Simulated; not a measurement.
# Na4Zn2Si2P8, r2SCAN: a self-consistent calculation at fixed positions

Program: an electronic-structure code (development build), plane waves with its own PAW datasets. The cell is a known structure type with other elements put in, at an estimated volume. It was generated, and needn't be a real material.

## Input

Lengths are in Å, energies in eV and positions fractional. Keys for the starting density, mixing and convergence are left out.

```yaml
crystal:
  lattice:
    - [7.839629, 0.0, 0.0]
    - [0.0, 6.075154, 0.0]
    - [-0.010218, 0.0, 5.851791]
  atoms:
    - { symbol: Na, position: [0.746, 0.695, 0.997] }
    - { symbol: Na, position: [0.246, 0.305, 0.497] }
    - { symbol: Na, position: [0.505, 0.177, 0.997] }
    - { symbol: Na, position: [0.005, 0.823, 0.497] }
    - { symbol: Zn, position: [0.003, 0.192, 0.999] }
    - { symbol: Zn, position: [0.503, 0.808, 0.499] }
    - { symbol: Si, position: [0.245, 0.688, 0.0] }
    - { symbol: Si, position: [0.745, 0.312, 0.5] }
    - { symbol: P, position: [0.724, 0.601, 0.435] }
    - { symbol: P, position: [0.224, 0.399, 0.935] }
    - { symbol: P, position: [0.556, 0.154, 0.437] }
    - { symbol: P, position: [0.056, 0.846, 0.937] }
    - { symbol: P, position: [0.935, 0.221, 0.359] }
    - { symbol: P, position: [0.435, 0.779, 0.859] }
    - { symbol: P, position: [0.286, 0.689, 0.302] }
    - { symbol: P, position: [0.786, 0.311, 0.802] }
kpoints:
  mp_grid: { grid: [3, 3, 3], shift: [0.5, 0.0, 0.5] }
magnetization:
  spin_polarized: false
scf:
  occupations: { method: gaussian, width: 0.196 }
  lower_state_search: "off"
hamiltonian:
  pseudopotentials: { kind: paw }
  xc: r2scan
total_charge: 1
basis:
  ecutwfc: 500
```

## Result

- Free energy: -19944.2810 eV per cell, -1246.5176 eV per atom (its zero depends on the PAW datasets)
- Energy extrapolated to zero smearing: -19944.2107 eV per cell
- Valence electrons: 107
- k-points at the start of the run: 10
- Spin: not polarised

Electrons near each atom are the smooth valence density's integral over a sphere (radii in Å: Na 1.40, Zn 1.40, Si 1.40, P 1.39). The spheres may overlap, only waves up to 11 Å⁻¹ are summed, and the values aren't ionic charges.

| Atom | Electrons |
|---|---|
| Na 1 | 8.47 |
| Na 2 | 8.47 |
| Na 3 | 8.50 |
| Na 4 | 8.50 |
| Zn 5 | 12.11 |
| Zn 6 | 12.11 |
| Si 7 | 6.37 |
| Si 8 | 6.37 |
| P 9 | 5.02 |
| P 10 | 5.02 |
| P 11 | 5.06 |
| P 12 | 5.06 |
| P 13 | 5.04 |
| P 14 | 5.04 |
| P 15 | 5.02 |
| P 16 | 5.02 |

Long-wave Fourier components of the smooth valence density, as its integral over the cell times exp(-iG·r), in electrons:

| h k l | d, Å | Re | Im |
|---|---|---|---|
| 0 1 0 | 6.075 | 3.70 | 0.00 |
| 1 1 0 | 4.802 | -3.05 | -8.28 |
| 1 -1 0 | 4.802 | 3.05 | 8.28 |
| 1 0 -1 | 4.693 | 8.91 | 3.38 |
| 1 0 1 | 4.686 | 7.15 | 2.06 |
| 0 1 1 | 4.215 | 0.28 | -10.2 |
| 0 1 -1 | 4.215 | -0.28 | -10.2 |
| 2 0 0 | 3.920 | 13.0 | -1.52 |
| 1 1 -1 | 3.714 | 0.63 | -1.13 |
| 1 -1 -1 | 3.714 | 0.63 | -1.13 |
| 1 1 1 | 3.710 | 2.57 | -1.79 |
| 1 -1 1 | 3.710 | 2.57 | -1.79 |
| 2 1 0 | 3.294 | 25.4 | -0.94 |
| 2 -1 0 | 3.294 | 25.4 | -0.94 |

This state isn't known to be the ground state.
